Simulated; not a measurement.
# Ge2Lu2Au2, PBE: a self-consistent calculation at fixed positions

Program: an electronic-structure code (development build), plane waves with its own PAW datasets. The cell is strained, with displaced atoms. It was generated, and needn't be a real material.

## Input

Lengths are in Å, energies in eV and positions fractional. Keys for the starting density, mixing and convergence are left out.

```yaml
crystal:
  lattice:
    - [4.598274, -0.126263, -0.103198]
    - [-2.408484, 3.866977, -0.038333]
    - [-0.167706, -0.168755, 6.970998]
  atoms:
    - { symbol: Ge, position: [0.343685, 0.715568, 0.260785] }
    - { symbol: Ge, position: [0.633746, 0.284692, 0.766749] }
    - { symbol: Lu, position: [0.066083, 0.042386, 0.027034] }
    - { symbol: Lu, position: [0.01592, 0.98325, 0.47388] }
    - { symbol: Au, position: [0.348651, 0.673089, 0.714381] }
    - { symbol: Au, position: [0.653389, 0.315656, 0.223129] }
kpoints:
  mp_grid: { grid: [5, 5, 3], shift: [0.5, 0.5, 0.0] }
magnetization:
  spin_polarized: false
scf:
  occupations: { method: gaussian, width: 0.2582 }
  lower_state_search: "off"
hamiltonian:
  pseudopotentials: { kind: paw }
  xc: pbe
basis:
  ecutwfc: 420
```

## Result

- Free energy: -64356.0619 eV per cell, -10726.0103 eV per atom (its zero depends on the PAW datasets)
- Energy extrapolated to zero smearing: -64356.0117 eV per cell
- Valence electrons: 116
- k-points at the start of the run: 38
- Spin: not polarised

Electrons near each atom are the smooth valence density's integral over a sphere (radii in Å: Ge 1.40, Lu 1.40, Au 1.40). The spheres may overlap, only waves up to 11 Å⁻¹ are summed, and the values aren't ionic charges.

| Atom | Electrons |
|---|---|
| Ge 1 | 13.26 |
| Ge 2 | 13.05 |
| Lu 3 | 22.95 |
| Lu 4 | 22.87 |
| Au 5 | 17.98 |
| Au 6 | 18.18 |

Long-wave Fourier components of the smooth valence density, as the integral over the cell of the density times exp(-iG·r), in electrons:

| h k l | d, Å | Re | Im |
|---|---|---|---|
| 0 0 1 | 6.959 | -0.47 | -7.81 |
| 1 -1 0 | 4.032 | 10.7 | -7.43 |
| 1 0 0 | 3.830 | 7.49 | -10.7 |
| 0 1 0 | 3.796 | 21.1 | -3.46 |
| 1 -1 -1 | 3.513 | 7.86 | -0.99 |
| 0 0 2 | 3.480 | -9.75 | -6.64 |
| 1 -1 1 | 3.464 | -7.37 | -8.82 |
| 1 0 -1 | 3.453 | -4.37 | 7.12 |
| 0 1 -1 | 3.404 | 3.02 | -6.22 |
| 1 0 1 | 3.266 | 1.29 | -6.89 |
| 0 1 1 | 3.265 | -3.10 | -19.3 |
| 1 0 -2 | 2.664 | 53.4 | -9.96 |
| 1 -1 -2 | 2.655 | 48.1 | -6.21 |
| 0 1 -2 | 2.631 | 41.6 | -4.53 |

This state isn't known to be the ground state.
